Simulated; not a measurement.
# La, r2SCAN: a self-consistent calculation at fixed positions

Program: an electronic-structure code (development build), plane waves with its own PAW datasets. The system is an isolated atom, molecule or cluster in a periodic box.

## Input

Lengths are in Å, energies in eV and positions fractional. Keys for the starting density, mixing and convergence are left out.

```yaml
crystal:
  lattice:
    - [10.757767, 0.0, 0.0]
    - [0.0, 11.379453, 0.0]
    - [0.0, 0.0, 9.887284]
  atoms:
    - { symbol: La, position: [0.447882, 0.898357, 0.50009] }
kpoints:
  mp_grid: { grid: [1, 1, 1], shift: [0.0, 0.0, 0.0] }
magnetization:
  spin_polarized: false
scf:
  occupations: { method: fermi_dirac }
  lower_state_search: "off"
hamiltonian:
  pseudopotentials: { kind: paw }
  xc: r2scan
basis:
  ecutwfc: 500
```

## Result

- Free energy: -6260.0692 eV per cell, -6260.0692 eV per atom (its zero depends on the PAW datasets)
- Energy extrapolated to zero smearing: -6259.8844 eV per cell
- Valence electrons: 11
- k-points at the start of the run: 1
- Spin: not polarised

Electrons near each atom are the smooth valence density's integral over a sphere (radii in Å: La 1.40). The spheres may overlap, only waves up to 11 Å⁻¹ are summed, and the values aren't ionic charges.

| Atom | Electrons |
|---|---|
| La 1 | 8.02 |

Long-wave Fourier components of the smooth valence density, as its integral over the cell times exp(-iG·r), in electrons:

| h k l | d, Å | Re | Im |
|---|---|---|---|
| 0 1 0 | 11.380 | 7.97 | 5.91 |
| 1 0 0 | 10.758 | -9.28 | -3.15 |
| 0 0 1 | 9.887 | -9.59 | 0.01 |
| 1 1 0 | 7.817 | -5.07 | -7.35 |
| 1 -1 0 | 7.817 | -8.50 | 2.73 |
| 0 1 1 | 7.464 | -7.03 | -5.21 |
| 0 1 -1 | 7.464 | -7.02 | -5.22 |
| 1 0 1 | 7.280 | 8.20 | 2.78 |
| 1 0 -1 | 7.280 | 8.19 | 2.79 |
| 1 1 1 | 6.132 | 4.53 | 6.55 |
| 1 1 -1 | 6.132 | 4.52 | 6.55 |
| 1 -1 1 | 6.132 | 7.58 | -2.44 |
| 1 -1 -1 | 6.132 | 7.58 | -2.43 |
| 0 2 0 | 5.690 | 2.22 | 7.34 |

This state isn't known to be the ground state.
